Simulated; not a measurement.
# F6YCs2Na, r2SCAN: a self-consistent calculation at fixed positions

Program: an electronic-structure code (development build), plane waves with its own PAW datasets. The cell matches entry 1539464 of the Crystallography Open Database, at 1.016 times its volume per atom.

## Input

Lengths are in Å, energies in eV and positions fractional. Keys for the starting density, mixing and convergence are left out.

```yaml
crystal:
  lattice:
    - [0.0, 4.561929, 4.561929]
    - [4.561929, 0.0, 4.561929]
    - [4.561929, 4.561929, 0.0]
  atoms:
    - { symbol: F, position: [0.75, 0.25, 0.25] }
    - { symbol: F, position: [0.25, 0.75, 0.25] }
    - { symbol: F, position: [0.25, 0.75, 0.75] }
    - { symbol: F, position: [0.75, 0.25, 0.75] }
    - { symbol: F, position: [0.25, 0.25, 0.75] }
    - { symbol: F, position: [0.75, 0.75, 0.25] }
    - { symbol: "Y", position: [0.0, 0.0, 0.0] }
    - { symbol: Cs, position: [0.25, 0.25, 0.25] }
    - { symbol: Cs, position: [0.75, 0.75, 0.75] }
    - { symbol: Na, position: [0.5, 0.5, 0.5] }
kpoints:
  mp_grid: { grid: [4, 4, 4], shift: [0.0, 0.0, 0.0] }
magnetization:
  spin_polarized: false
scf:
  occupations: { method: fermi_dirac }
  lower_state_search: "off"
hamiltonian:
  pseudopotentials: { kind: paw }
  xc: r2scan
basis:
  ecutwfc: 500
```

## Result

- Free energy: -21596.9632 eV per cell, -2159.6963 eV per atom (its zero depends on the PAW datasets)
- Energy extrapolated to zero smearing: -21596.9632 eV per cell
- Valence electrons: 80
- k-points at the start of the run: 8
- Spin: not polarised

Electrons near each atom are the smooth valence density's integral over a sphere (radii in Å: F 0.96, Y 1.40, Cs 1.40, Na 1.40). The spheres may overlap, only waves up to 11 Å⁻¹ are summed, and the values aren't ionic charges.

| Atom | Electrons |
|---|---|
| F 1 | 6.72 |
| F 2 | 6.72 |
| F 3 | 6.72 |
| F 4 | 6.72 |
| F 5 | 6.72 |
| F 6 | 6.72 |
| Y 7 | 8.76 |
| Cs 8 | 6.69 |
| Cs 9 | 6.69 |
| Na 10 | 8.44 |

Long-wave Fourier components of the smooth valence density, as its integral over the cell times exp(-iG·r), in electrons:

| h k l | d, Å | Re | Im |
|---|---|---|---|
| 0 0 1 | 5.268 | 0.08 | 0.00 |
| 0 1 0 | 5.268 | 0.08 | 0.00 |
| 1 0 0 | 5.268 | 0.08 | 0.00 |
| 1 1 1 | 5.268 | 0.08 | 0.00 |
| 0 1 1 | 4.562 | 17.2 | 0.00 |
| 1 0 1 | 4.562 | 17.2 | 0.00 |
| 1 1 0 | 4.562 | 17.2 | 0.00 |
| 0 1 -1 | 3.226 | 7.79 | 0.00 |
| 1 0 -1 | 3.226 | 7.79 | 0.00 |
| 1 1 2 | 3.226 | 7.79 | 0.00 |
| 1 2 1 | 3.226 | 7.79 | 0.00 |
| 1 -1 0 | 3.226 | 7.79 | 0.00 |
| 2 1 1 | 3.226 | 7.79 | 0.00 |
| 0 1 2 | 2.751 | -1.69 | 0.00 |

This state isn't known to be the ground state.
